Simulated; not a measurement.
# Ba4Te2O2, a composed functional: a self-consistent calculation at fixed positions

Program: an electronic-structure code (development build), plane waves with its own PAW datasets. The cell is a slab in vacuum. It was generated, and needn't be a real material.

## Input

Lengths are in Å, energies in eV and positions fractional. Keys for the starting density, mixing and convergence are left out.

```yaml
crystal:
  lattice:
    - [5.016086, 0.0, 0.0]
    - [0.135818, 9.869232, 0.0]
    - [0.0, 0.0, 20.01124715]
  atoms:
    - { symbol: Ba, position: [0.780337, 0.160723, 0.56357099] }
    - { symbol: Ba, position: [0.213454, 0.841589, 0.45506952] }
    - { symbol: Ba, position: [0.763439, 0.504965, 0.42735948] }
    - { symbol: Ba, position: [0.220868, 0.424741, 0.57036569] }
    - { symbol: Te, position: [0.267491, 0.210497, 0.44501667] }
    - { symbol: Te, position: [0.799511, 0.794413, 0.57079307] }
    - { symbol: O, position: [0.732886, 0.443216, 0.57523887] }
    - { symbol: O, position: [0.238272, 0.610808, 0.42476113] }
kpoints:
  mp_grid: { grid: [4, 2, 1], shift: [0.0, 0.5, 0.0] }
magnetization:
  spin_polarized: false
scf:
  occupations: { method: gaussian, width: 0.0317 }
  lower_state_search: "off"
hamiltonian:
  pseudopotentials: { kind: paw }
  xc: { exchange: { rpw86: 0.8, slater: 0.2 }, correlation: lda }
efield:
  axis: 3
  dipole_correction: true
basis:
  ecutwfc: 420
```

## Result

- Free energy: -39283.7805 eV per cell, -4910.4726 eV per atom (its zero depends on the PAW datasets)
- Energy extrapolated to zero smearing: -39283.7805 eV per cell
- Valence electrons: 84
- k-points at the start of the run: 4
- Spin: not polarised

Electrons near each atom are the smooth valence density's integral over a sphere (radii in Å: Ba 1.40, Te 1.40, O 0.95). The spheres may overlap, only waves up to 11 Å⁻¹ are summed, and the values aren't ionic charges.

| Atom | Electrons |
|---|---|
| Ba 1 | 7.35 |
| Ba 2 | 7.43 |
| Ba 3 | 7.32 |
| Ba 4 | 7.43 |
| Te 5 | 14.20 |
| Te 6 | 14.14 |
| O 7 | 5.58 |
| O 8 | 5.58 |

Long-wave Fourier components of the smooth valence density, as the integral over the cell of the density times exp(-iG·r), in electrons:

| h k l | d, Å | Re | Im |
|---|---|---|---|
| 0 0 1 | 20.011 | -75.6 | 2.41 |
| 0 0 2 | 10.006 | 53.2 | -3.60 |
| 0 1 0 | 9.869 | -9.46 | -1.86 |
| 0 1 1 | 8.851 | 5.54 | 3.00 |
| 0 1 -1 | 8.851 | 10.0 | 0.98 |
| 0 1 2 | 7.026 | 0.72 | -3.78 |
| 0 1 -2 | 7.026 | -7.50 | -0.81 |
| 0 0 3 | 6.670 | -23.9 | 2.95 |
| 0 1 3 | 5.527 | -7.49 | 3.76 |
| 0 1 -3 | 5.527 | 3.29 | 1.37 |
| 1 0 0 | 5.016 | 6.72 | -0.55 |
| 0 0 4 | 5.003 | -3.99 | -0.68 |
| 0 2 0 | 4.935 | -12.5 | 3.81 |
| 1 0 1 | 4.865 | -19.9 | 3.28 |

This state isn't known to be the ground state.
